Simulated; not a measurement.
# Cu2CaS2, PBE: a self-consistent calculation at fixed positions

Program: an electronic-structure code (development build), plane waves with its own PAW datasets. The cell matches entry 4001658 of the Crystallography Open Database, at 1.014 times its volume per atom.

## Input

Lengths are in Å, energies in eV and positions fractional. Keys for the starting density, mixing and convergence are left out.

```yaml
crystal:
  lattice:
    - [1.978929, 3.427606, 0.0]
    - [-1.978929, 3.427606, 0.0]
    - [0.0, 0.0, 6.552566]
  atoms:
    - { symbol: Cu, position: [0.3333, 0.3334, 0.37649] }
    - { symbol: Cu, position: [0.6667, 0.6666, 0.62351] }
    - { symbol: Ca, position: [0.0, 0.0, 0.0] }
    - { symbol: S, position: [0.3333, 0.3334, 0.7463] }
    - { symbol: S, position: [0.6667, 0.6666, 0.2537] }
kpoints:
  mp_grid: { grid: [5, 5, 3], shift: [0.0, 0.0, 0.5] }
magnetization:
  spin_polarized: false
scf:
  occupations: { method: fermi_dirac }
  lower_state_search: "off"
hamiltonian:
  pseudopotentials: { kind: paw }
  xc: pbe
basis:
  ecutwfc: 420
```

## Result

- Free energy: -16875.9973 eV per cell, -3375.1995 eV per atom (its zero depends on the PAW datasets)
- Energy extrapolated to zero smearing: -16875.9972 eV per cell
- Valence electrons: 60
- k-points at the start of the run: 24
- Spin: not polarised

Electrons near each atom are the smooth valence density's integral over a sphere (radii in Å: Cu 1.40, Ca 1.40, S 1.32). The spheres may overlap, only waves up to 11 Å⁻¹ are summed, and the values aren't ionic charges.

| Atom | Electrons |
|---|---|
| Cu 1 | 18.54 |
| Cu 2 | 18.54 |
| Ca 3 | 8.50 |
| S 4 | 5.47 |
| S 5 | 5.47 |

Long-wave Fourier components of the smooth valence density, as its integral over the cell times exp(-iG·r), in electrons:

| h k l | d, Å | Re | Im |
|---|---|---|---|
| 0 0 1 | 6.553 | -17.2 | 0.00 |
| 1 0 0 | 3.428 | -12.4 | 0.00 |
| 1 1 0 | 3.428 | -12.4 | 0.00 |
| 0 1 0 | 3.428 | -12.4 | 0.00 |
| 0 0 2 | 3.276 | 0.50 | 0.00 |
| 1 0 1 | 3.037 | 3.03 | 0.00 |
| 1 0 -1 | 3.037 | 29.3 | 0.00 |
| 1 1 1 | 3.037 | 29.3 | 0.00 |
| 1 1 -1 | 3.037 | 3.03 | 0.00 |
| 0 1 1 | 3.037 | 3.04 | 0.00 |
| 0 1 -1 | 3.037 | 29.3 | 0.00 |
| 1 0 2 | 2.368 | 28.0 | 0.00 |
| 1 0 -2 | 2.368 | -16.4 | 0.00 |
| 1 1 2 | 2.368 | -16.4 | 0.00 |

This state isn't known to be the ground state.
